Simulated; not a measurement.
# Pb4Y2, r2SCAN with spin-orbit coupling: a self-consistent calculation at fixed positions

Program: an electronic-structure code (development build), plane waves with its own PAW datasets. The cell is strained, with displaced atoms. It was generated, and needn't be a real material.

## Input

Lengths are in Å, energies in eV and positions fractional. Keys for the starting density, mixing and convergence are left out.

```yaml
crystal:
  lattice:
    - [4.707442, 0.023472, 0.026004]
    - [2.311265, -8.574699, 0.04814]
    - [-0.025432, 0.018999, -4.54198]
  atoms:
    - { symbol: Pb, position: [0.412078, 0.127412, 0.676972] }
    - { symbol: Pb, position: [0.541508, 0.83776, 0.234072] }
    - { symbol: "Y", position: [0.038894, 0.796754, 0.723692] }
    - { symbol: "Y", position: [0.909605, 0.20084, 0.207707] }
    - { symbol: Pb, position: [0.705943, 0.503739, 0.705648] }
    - { symbol: Pb, position: [0.233262, 0.499064, 0.263275] }
kpoints:
  mp_grid: { grid: [4, 2, 4], shift: [0.0, 0.0, 0.0] }
magnetization:
  noncollinear: true
  spin_orbit: true
scf:
  occupations: { method: cold, width: 0.1179 }
hamiltonian:
  pseudopotentials: { kind: paw_fr }
  xc: r2scan
basis:
  ecutwfc: 500
```

## Result

- Free energy: -55262.7738 eV per cell, -9210.4623 eV per atom (its zero depends on the PAW datasets)
- Energy extrapolated to zero smearing: -55262.7737 eV per cell
- Valence electrons: 78
- k-points at the start of the run: 20
- Spin: spinor wavefunctions, with every site's spin moment under 0.01 μB

Electrons near each atom are the smooth valence density's integral over a sphere (radii in Å: Pb 1.40, Y 1.40). The spheres may overlap, only waves up to 11 Å⁻¹ are summed, and the values aren't ionic charges.

| Atom | Electrons |
|---|---|
| Pb 1 | 12.13 |
| Pb 2 | 12.13 |
| Y 3 | 8.74 |
| Y 4 | 8.71 |
| Pb 5 | 12.11 |
| Pb 6 | 12.11 |

Long-wave Fourier components of the smooth valence density, as its integral over the cell times exp(-iG·r), in electrons:

| h k l | d, Å | Re | Im |
|---|---|---|---|
| 0 1 0 | 8.586 | -4.18 | 1.99 |
| 1 0 0 | 4.551 | -7.11 | -0.92 |
| 0 0 1 | 4.542 | -6.58 | -1.19 |
| 1 1 0 | 4.528 | -6.67 | -2.68 |
| 0 2 0 | 4.293 | 3.38 | -1.61 |
| 0 1 -1 | 4.029 | -0.24 | -0.23 |
| 0 1 1 | 4.001 | 2.64 | 2.34 |
| 1 -1 0 | 3.654 | -4.03 | -0.04 |
| 1 2 0 | 3.618 | -10.2 | -2.31 |
| 1 0 -1 | 3.229 | 8.54 | 2.20 |
| 1 1 -1 | 3.228 | 2.96 | -2.02 |
| 1 0 1 | 3.201 | -2.35 | 1.02 |
| 1 1 1 | 3.186 | 3.09 | -1.31 |
| 0 2 -1 | 3.133 | -12.0 | 0.16 |

This state isn't known to be the ground state.
